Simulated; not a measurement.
# O3PbTi, r2SCAN0: a self-consistent calculation at fixed positions

Program: an electronic-structure code (development build), plane waves with its own PAW datasets. The cell matches entry 1521255 of the Crystallography Open Database, at 1.000 times its volume per atom.

## Input

Lengths are in Å, energies in eV and positions fractional. Keys for the starting density, mixing and convergence are left out.

```yaml
crystal:
  lattice:
    - [3.9039, 0.0, 0.0]
    - [0.0, 3.9039, 0.0]
    - [0.0, 0.0, 4.1348]
  atoms:
    - { symbol: O, position: [0.5, 0.0, 0.613] }
    - { symbol: O, position: [0.0, 0.5, 0.613] }
    - { symbol: O, position: [0.5, 0.5, 0.1339] }
    - { symbol: Pb, position: [0.0, 0.0, 0.0] }
    - { symbol: Ti, position: [0.5, 0.5, 0.5281], spin: 1.0 }
kpoints:
  mp_grid: { grid: [3, 3, 3], shift: [0, 0, 0] }
magnetization:
  spin_polarized: true
scf:
  occupations: { method: fermi_dirac }
hamiltonian:
  pseudopotentials: { kind: paw }
  xc: r2scan0
basis:
  ecutwfc: 500
```

## Result

The hybrid ran on the mesh above. Its free energy and density were then corrected to a 5×5×4 mesh, by adding the change that an r2SCAN run showed between the two meshes.

- Free energy: -16130.3778 eV per cell, -3226.0756 eV per atom (its zero depends on the PAW datasets)
- Valence electrons: 44
- k-points at the start of the run: 6
- Spin: collinear, with every site's spin moment under 0.01 μB

Electrons near each atom are the smooth valence density's integral over a sphere (radii in Å: O 0.95, Pb 1.40, Ti 1.40). The spheres may overlap, only waves up to 11 Å⁻¹ are summed, and the values aren't ionic charges.

| Atom | Electrons |
|---|---|
| O 1 | 5.78 |
| O 2 | 5.78 |
| O 3 | 5.87 |
| Pb 4 | 11.79 |
| Ti 5 | 12.42 |

Long-wave Fourier components of the smooth valence density, as its integral over the cell times exp(-iG·r), in electrons:

| h k l | d, Å | Re | Im |
|---|---|---|---|
| 0 0 1 | 4.135 | -3.49 | 4.41 |
| 0 1 0 | 3.904 | -4.30 | 0.00 |
| 1 0 0 | 3.904 | -4.30 | 0.00 |
| 0 1 1 | 2.839 | 10.8 | 2.05 |
| 0 1 -1 | 2.839 | 10.8 | -2.05 |
| 1 0 1 | 2.839 | 10.8 | 2.05 |
| 1 0 -1 | 2.839 | 10.8 | -2.05 |
| 1 1 0 | 2.760 | 9.15 | 0.00 |
| 1 -1 0 | 2.760 | 9.15 | 0.00 |
| 1 1 1 | 2.296 | 7.83 | -6.55 |
| 1 1 -1 | 2.296 | 7.83 | 6.55 |
| 1 -1 1 | 2.296 | 7.83 | -6.55 |
| 1 -1 -1 | 2.296 | 7.83 | 6.55 |
| 0 0 2 | 2.067 | 9.72 | -11.3 |

This state isn't known to be the ground state. A hybrid can settle in a wrong state on a partly filled d or f shell, so these values are doubtful.
